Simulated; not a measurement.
# F6Lu2Ge2, r2SCAN0: a self-consistent calculation at fixed positions

Program: an electronic-structure code (development build), plane waves with its own PAW datasets. The cell is a known structure type with other elements put in, then strained and with its atoms displaced. It was generated, and needn't be a real material.

## Input

Lengths are in Å, energies in eV and positions fractional. Keys for the starting density, mixing and convergence are left out.

```yaml
crystal:
  lattice:
    - [5.726539, -0.021999, -0.016513]
    - [-2.882321, 4.953733, -0.006356]
    - [-2.886147, 1.641691, 5.735868]
  atoms:
    - { symbol: F, position: [0.928699, 0.740288, 0.709622] }
    - { symbol: F, position: [0.299795, 0.484103, 0.737791] }
    - { symbol: F, position: [0.534472, 0.065503, 0.778671] }
    - { symbol: F, position: [0.070982, 0.344543, 0.223628] }
    - { symbol: F, position: [0.728154, 0.553959, 0.220906] }
    - { symbol: F, position: [0.427883, 0.880302, 0.251274] }
    - { symbol: Lu, position: [0.307893, 0.713937, 0.971207] }
    - { symbol: Lu, position: [0.68185, 0.309991, 0.027718] }
    - { symbol: Ge, position: [0.093728, 0.974827, 0.218065] }
    - { symbol: Ge, position: [0.921957, 0.055939, 0.803616] }
kpoints:
  mp_grid: { grid: [2, 2, 2], shift: [0, 0, 0] }
magnetization:
  spin_polarized: false
scf:
  occupations: { method: gaussian, width: 0.0207 }
hamiltonian:
  pseudopotentials: { kind: paw }
  xc: r2scan0
basis:
  ecutwfc: 500
```

## Result

The hybrid ran on the mesh above. Its free energy and density were then corrected to a 4×4×3 mesh, by adding the change that an r2SCAN run showed between the two meshes.

- Free energy: -42942.9935 eV per cell, -4294.2993 eV per atom (its zero depends on the PAW datasets)
- Valence electrons: 120
- k-points at the start of the run: 8
- Spin: not polarised

Electrons near each atom are the smooth valence density's integral over a sphere (radii in Å: F 0.96, Lu 1.40, Ge 1.40). The spheres may overlap, only waves up to 11 Å⁻¹ are summed, and the values aren't ionic charges.

| Atom | Electrons |
|---|---|
| F 1 | 6.76 |
| F 2 | 6.71 |
| F 3 | 6.85 |
| F 4 | 6.84 |
| F 5 | 6.76 |
| F 6 | 6.79 |
| Lu 7 | 23.08 |
| Lu 8 | 22.99 |
| Ge 9 | 12.84 |
| Ge 10 | 12.85 |

Long-wave Fourier components of the smooth valence density, as its integral over the cell times exp(-iG·r), in electrons:

| h k l | d, Å | Re | Im |
|---|---|---|---|
| 0 0 1 | 5.732 | 50.5 | -0.39 |
| 1 -1 -1 | 4.779 | -11.1 | -2.47 |
| 0 1 0 | 4.758 | 4.53 | 3.12 |
| 1 0 0 | 4.737 | 0.82 | -2.73 |
| 1 -1 0 | 4.300 | -20.0 | -1.33 |
| 1 0 -1 | 4.297 | -9.71 | 1.85 |
| 0 1 1 | 4.274 | -9.04 | 0.71 |
| 1 -1 -2 | 3.255 | -16.2 | -0.44 |
| 0 1 -1 | 3.253 | -2.49 | -5.30 |
| 1 0 1 | 3.230 | -11.9 | -0.50 |
| 0 0 2 | 2.866 | -14.4 | -2.86 |
| 1 -2 -1 | 2.866 | 33.6 | 11.3 |
| 2 -1 -1 | 2.863 | 35.0 | 6.27 |
| 1 1 0 | 2.846 | 37.6 | -3.96 |

This state isn't known to be the ground state.
